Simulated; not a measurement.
# Cs2Pr2Cd2Te6, r2SCAN: a self-consistent calculation at fixed positions

Program: an electronic-structure code (development build), plane waves with its own PAW datasets. The cell matches entry 4304177 of the Crystallography Open Database, at 0.969 times its volume per atom.

## Input

Lengths are in Å, energies in eV and positions fractional. Keys for the starting density, mixing and convergence are left out.

```yaml
crystal:
  lattice:
    - [2.27290051, 8.29702691, 0.0]
    - [2.27290051, -8.29702691, 0.0]
    - [0.0, 0.0, -11.89685802]
  atoms:
    - { symbol: Cs, position: [0.2537, 0.7463, 0.75] }
    - { symbol: Cs, position: [0.7463, 0.2537, 0.25] }
    - { symbol: Pr, position: [0.0, 0.0, 0.5] }
    - { symbol: Pr, position: [0.0, 0.0, 0.0] }
    - { symbol: Cd, position: [0.46077, 0.53923, 0.25] }
    - { symbol: Cd, position: [0.53923, 0.46077, 0.75] }
    - { symbol: Te, position: [0.0647, 0.9353, 0.25] }
    - { symbol: Te, position: [0.9353, 0.0647, 0.75] }
    - { symbol: Te, position: [0.37325, 0.62675, 0.44784] }
    - { symbol: Te, position: [0.62675, 0.37325, 0.94784] }
    - { symbol: Te, position: [0.62675, 0.37325, 0.55216] }
    - { symbol: Te, position: [0.37325, 0.62675, 0.05216] }
kpoints:
  mp_grid: { grid: [4, 4, 2], shift: [0.0, 0.0, 0.5] }
magnetization:
  spin_polarized: false
scf:
  occupations: { method: fermi_dirac }
  lower_state_search: standard
hamiltonian:
  pseudopotentials: { kind: paw }
  xc: r2scan
basis:
  ecutwfc: 500
```

## Result

- Free energy: -83787.5087 eV per cell, -6982.2924 eV per atom (its zero depends on the PAW datasets)
- Energy extrapolated to zero smearing: -83787.1720 eV per cell
- Valence electrons: 180
- k-points at the start of the run: 7
- Spin: not polarised

Electrons near each atom are the smooth valence density's integral over a sphere (radii in Å: Cs 1.40, Pr 1.40, Cd 1.40, Te 1.40). The spheres may overlap, only waves up to 11 Å⁻¹ are summed, and the values aren't ionic charges.

| Atom | Electrons |
|---|---|
| Cs 1 | 6.69 |
| Cs 2 | 6.69 |
| Pr 3 | 10.36 |
| Pr 4 | 10.36 |
| Cd 5 | 18.78 |
| Cd 6 | 18.78 |
| Te 7 | 14.24 |
| Te 8 | 14.24 |
| Te 9 | 14.21 |
| Te 10 | 14.21 |
| Te 11 | 14.21 |
| Te 12 | 14.21 |

Long-wave Fourier components of the smooth valence density, as its integral over the cell times exp(-iG·r), in electrons:

| h k l | d, Å | Re | Im |
|---|---|---|---|
| 1 -1 0 | 8.297 | 59.6 | 0.00 |
| 1 -1 1 | 6.805 | 14.3 | 0.00 |
| 1 -1 -1 | 6.805 | -14.3 | 0.00 |
| 0 0 2 | 5.948 | -12.1 | 0.00 |
| 1 -1 2 | 4.834 | -19.1 | 0.00 |
| 1 -1 -2 | 4.834 | -19.1 | 0.00 |
| 0 1 0 | 4.384 | -27.0 | 0.00 |
| 1 0 0 | 4.384 | -27.0 | 0.00 |
| 2 -2 0 | 4.149 | -5.75 | 0.00 |
| 0 1 1 | 4.114 | 18.4 | 0.00 |
| 0 1 -1 | 4.114 | -18.4 | 0.00 |
| 1 0 1 | 4.114 | -18.4 | 0.00 |
| 1 0 -1 | 4.114 | 18.4 | 0.00 |
| 2 -2 1 | 3.917 | 3.10 | 0.00 |

This state isn't known to be the ground state.
